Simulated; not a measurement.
# In4AuAgCa2, PBE: a self-consistent calculation at fixed positions

Program: an electronic-structure code (development build), plane waves with its own PAW datasets. The cell is a crystal's, with a point defect. It was generated, and needn't be a real material.

## Input

Lengths are in Å, energies in eV and positions fractional. Keys for the starting density, mixing and convergence are left out.

```yaml
crystal:
  lattice:
    - [4.435852, -0.108241, 0.039781]
    - [2.345391, -5.368587, 0.106148]
    - [-0.066225, 0.121937, -7.706472]
  atoms:
    - { symbol: In, position: [0.357729, 0.273889, 0.948908] }
    - { symbol: In, position: [0.66972, 0.742405, 0.44668] }
    - { symbol: In, position: [0.607613, 0.721141, 0.077591] }
    - { symbol: In, position: [0.364078, 0.281654, 0.560422] }
    - { symbol: Au, position: [0.794378, 0.414091, 0.745751] }
    - { symbol: Ag, position: [0.238584, 0.558015, 0.267146] }
    - { symbol: Ca, position: [0.067428, 0.849889, 0.753227] }
    - { symbol: Ca, position: [0.940746, 0.139799, 0.242342] }
kpoints:
  mp_grid: { grid: [5, 4, 3], shift: [0.0, 0.0, 0.0] }
magnetization:
  spin_polarized: false
scf:
  occupations: { method: fermi_dirac }
  lower_state_search: "off"
hamiltonian:
  pseudopotentials: { kind: paw }
  xc: pbe
basis:
  ecutwfc: 420
```

## Result

- Free energy: -46767.8747 eV per cell, -5845.9843 eV per atom (its zero depends on the PAW datasets)
- Energy extrapolated to zero smearing: -46767.8220 eV per cell
- Valence electrons: 110
- k-points at the start of the run: 31
- Spin: not polarised

Electrons near each atom are the smooth valence density's integral over a sphere (radii in Å: In 1.40, Au 1.40, Ag 1.40, Ca 1.40). The spheres may overlap, only waves up to 11 Å⁻¹ are summed, and the values aren't ionic charges.

| Atom | Electrons |
|---|---|
| In 1 | 11.54 |
| In 2 | 11.58 |
| In 3 | 11.55 |
| In 4 | 11.61 |
| Au 5 | 17.97 |
| Ag 6 | 18.27 |
| Ca 7 | 8.46 |
| Ca 8 | 8.47 |

Long-wave Fourier components of the smooth valence density, as its integral over the cell times exp(-iG·r), in electrons:

| h k l | d, Å | Re | Im |
|---|---|---|---|
| 0 0 1 | 7.703 | -2.26 | -1.39 |
| 0 1 0 | 5.308 | -25.7 | -1.96 |
| 0 1 -1 | 4.436 | -14.7 | -2.52 |
| 0 1 1 | 4.308 | 17.5 | -0.55 |
| 1 1 0 | 4.161 | -4.54 | 1.67 |
| 1 0 0 | 4.021 | -6.16 | -1.73 |
| 0 0 2 | 3.851 | -15.5 | -0.72 |
| 1 1 -1 | 3.704 | -8.14 | -4.03 |
| 1 1 1 | 3.619 | 13.2 | -4.09 |
| 1 0 -1 | 3.569 | 10.7 | -4.81 |
| 1 0 1 | 3.561 | -14.1 | 1.80 |
| 0 1 -2 | 3.165 | 13.2 | 1.12 |
| 0 1 2 | 3.072 | 10.9 | -0.82 |
| 1 1 -2 | 2.866 | -24.0 | 1.80 |

This state isn't known to be the ground state.
